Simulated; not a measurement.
# S4Cs2Fe2, PBE with spin-orbit coupling: a self-consistent calculation at fixed positions

Program: an electronic-structure code (development build), plane waves with its own PAW datasets. The cell is strained, with displaced atoms. It was generated, and needn't be a real material.

## Input

Lengths are in Å, energies in eV and positions fractional. Keys for the starting density, mixing and convergence are left out.

```yaml
crystal:
  lattice:
    - [-0.022224, 0.006102, 5.385367]
    - [7.049053, -0.064132, -0.029236]
    - [3.48203, 5.957545, -2.700592]
  atoms:
    - { symbol: S, position: [0.997285, 0.249418, 0.984043] }
    - { symbol: S, position: [0.979732, 0.760755, 0.982482] }
    - { symbol: Cs, position: [0.335857, 0.668481, 0.657088] }
    - { symbol: Cs, position: [0.684377, 0.340613, 0.343092] }
    - { symbol: Fe, position: [0.240533, 0.002931, 0.012639], spin: 4, spin_axis: [0.4699, 0.80397, -0.36445] }
    - { symbol: Fe, position: [0.747406, 0.023073, 0.995556], spin: -4, spin_axis: [0.4699, 0.80397, -0.36445] }
    - { symbol: S, position: [0.666284, 0.85784, 0.307191] }
    - { symbol: S, position: [0.355511, 0.128987, 0.712113] }
kpoints:
  mp_grid: { grid: [4, 3, 3], shift: [0.0, 0.5, 0.5] }
magnetization:
  noncollinear: true
  spin_orbit: true
scf:
  occupations: { method: cold, width: 0.1221 }
hamiltonian:
  pseudopotentials: { kind: paw_fr }
  xc: pbe
basis:
  ecutwfc: 420
```

## Result

- Free energy: -23926.4519 eV per cell, -2990.8065 eV per atom (its zero depends on the PAW datasets)
- Energy extrapolated to zero smearing: -23926.4519 eV per cell
- Valence electrons: 74
- k-points at the start of the run: 36
- Spin: spinor wavefunctions
- Total spin moment of the cell: about (0.0, 0.0, 0.0) μB

Electrons near each atom are the smooth valence density's integral over a sphere (radii in Å: S 1.32, Cs 1.40, Fe 1.40). The spheres may overlap, only waves up to 11 Å⁻¹ are summed, and the values aren't ionic charges. The spin moments are the program's own, under a smooth weight round each atom that overlaps its neighbours', so an atom can show some of a neighbour's spin and they needn't add up to the total.

| Atom | Electrons | Spin moment (x, y, z), μB |
|---|---|---|
| S 1 | 5.61 | 0.00, 0.01, -0.01 |
| S 2 | 5.32 | 0.00, 0.01, -0.02 |
| Cs 3 | 6.69 | 0.00, 0.00, 0.00 |
| Cs 4 | 6.69 | 0.00, 0.00, 0.00 |
| Fe 5 | 15.99 | 0.22, 1.40, -2.24 |
| Fe 6 | 16.10 | -0.22, -1.38, 2.20 |
| S 7 | 5.36 | 0.00, -0.02, 0.02 |
| S 8 | 5.40 | 0.00, -0.02, 0.04 |

Long-wave Fourier components of the smooth valence density, as its integral over the cell times exp(-iG·r), in electrons:

| h k l | d, Å | Re | Im |
|---|---|---|---|
| 0 1 0 | 6.124 | 29.0 | -1.84 |
| 0 1 1 | 6.028 | 28.6 | -2.99 |
| 0 0 1 | 5.992 | 28.5 | 0.47 |
| 1 0 0 | 4.916 | -0.70 | 1.37 |
| 1 0 -1 | 4.908 | -0.17 | 0.23 |
| 1 -1 -1 | 4.296 | 2.91 | 0.05 |
| 1 1 0 | 4.262 | 3.94 | -0.76 |
| 0 2 1 | 3.524 | 31.7 | -5.26 |
| 1 -1 0 | 3.513 | -2.83 | -0.07 |
| 0 1 -1 | 3.502 | 26.4 | -2.26 |
| 1 1 -1 | 3.488 | 0.62 | 0.30 |
| 1 -1 -2 | 3.471 | -0.13 | 0.41 |
| 1 1 1 | 3.458 | -1.33 | 0.12 |
| 0 1 2 | 3.449 | 25.6 | -2.90 |

This state isn't known to be the ground state.
